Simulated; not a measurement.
# Ga2H2La, revPBE: a self-consistent calculation at fixed positions

Program: an electronic-structure code (development build), plane waves with its own PAW datasets. The cell is a known structure type with other elements put in, at an estimated volume, with no exact symmetry. It was generated, and needn't be a real material.

## Input

Lengths are in Å, energies in eV and positions fractional. Keys for the starting density, mixing and convergence are left out.

```yaml
crystal:
  lattice:
    - [2.18804986, 3.87948383, 0.03902702]
    - [-2.21463253, 3.89483101, -0.06033325]
    - [0.10627657, -0.01315702, 4.81018017]
  atoms:
    - { symbol: Ga, position: [0.3083, 0.346682, 0.453579] }
    - { symbol: Ga, position: [0.66444, 0.662379, 0.527584] }
    - { symbol: H, position: [0.363098, 0.327516, 0.089052] }
    - { symbol: H, position: [0.674281, 0.67281, 0.905935] }
    - { symbol: La, position: [0.019099, 0.999528, 0.002576] }
kpoints:
  mp_grid: { grid: [5, 5, 4], shift: [0.0, 0.0, 0.5] }
magnetization:
  spin_polarized: false
scf:
  occupations: { method: fermi_dirac, width: 0.0353 }
  lower_state_search: "off"
hamiltonian:
  pseudopotentials: { kind: paw }
  xc: revpbe
basis:
  ecutwfc: 420
```

## Result

- Free energy: -13864.8702 eV per cell, -2772.9740 eV per atom (its zero depends on the PAW datasets)
- Energy extrapolated to zero smearing: -13864.8677 eV per cell
- Valence electrons: 39
- k-points at the start of the run: 50
- Spin: not polarised

Electrons near each atom are the smooth valence density's integral over a sphere (radii in Å: Ga 1.40, H 0.66, La 1.40). The spheres may overlap, only waves up to 11 Å⁻¹ are summed, and the values aren't ionic charges.

| Atom | Electrons |
|---|---|
| Ga 1 | 12.14 |
| Ga 2 | 12.10 |
| H 3 | 0.66 |
| H 4 | 0.65 |
| La 5 | 8.15 |

Long-wave Fourier components of the smooth valence density, as its integral over the cell times exp(-iG·r), in electrons:

| h k l | d, Å | Re | Im |
|---|---|---|---|
| 0 0 1 | 4.806 | -13.0 | -1.37 |
| 1 1 0 | 3.887 | -5.65 | -1.19 |
| 0 1 0 | 3.840 | -6.33 | 0.34 |
| 1 0 0 | 3.818 | -4.25 | -1.33 |
| 0 1 -1 | 3.063 | 17.5 | -1.08 |
| 1 0 1 | 3.043 | 6.71 | 0.15 |
| 1 1 -1 | 3.030 | 8.37 | -0.27 |
| 1 1 1 | 3.015 | 16.6 | 0.93 |
| 0 1 1 | 2.941 | 8.75 | 0.12 |
| 1 0 -1 | 2.938 | 15.0 | -0.07 |
| 0 0 2 | 2.403 | 17.1 | 1.61 |
| 1 2 0 | 2.239 | 18.1 | 0.07 |
| 2 1 0 | 2.226 | 17.7 | 1.40 |
| 1 -1 0 | 2.200 | 17.6 | 1.31 |

This state isn't known to be the ground state.
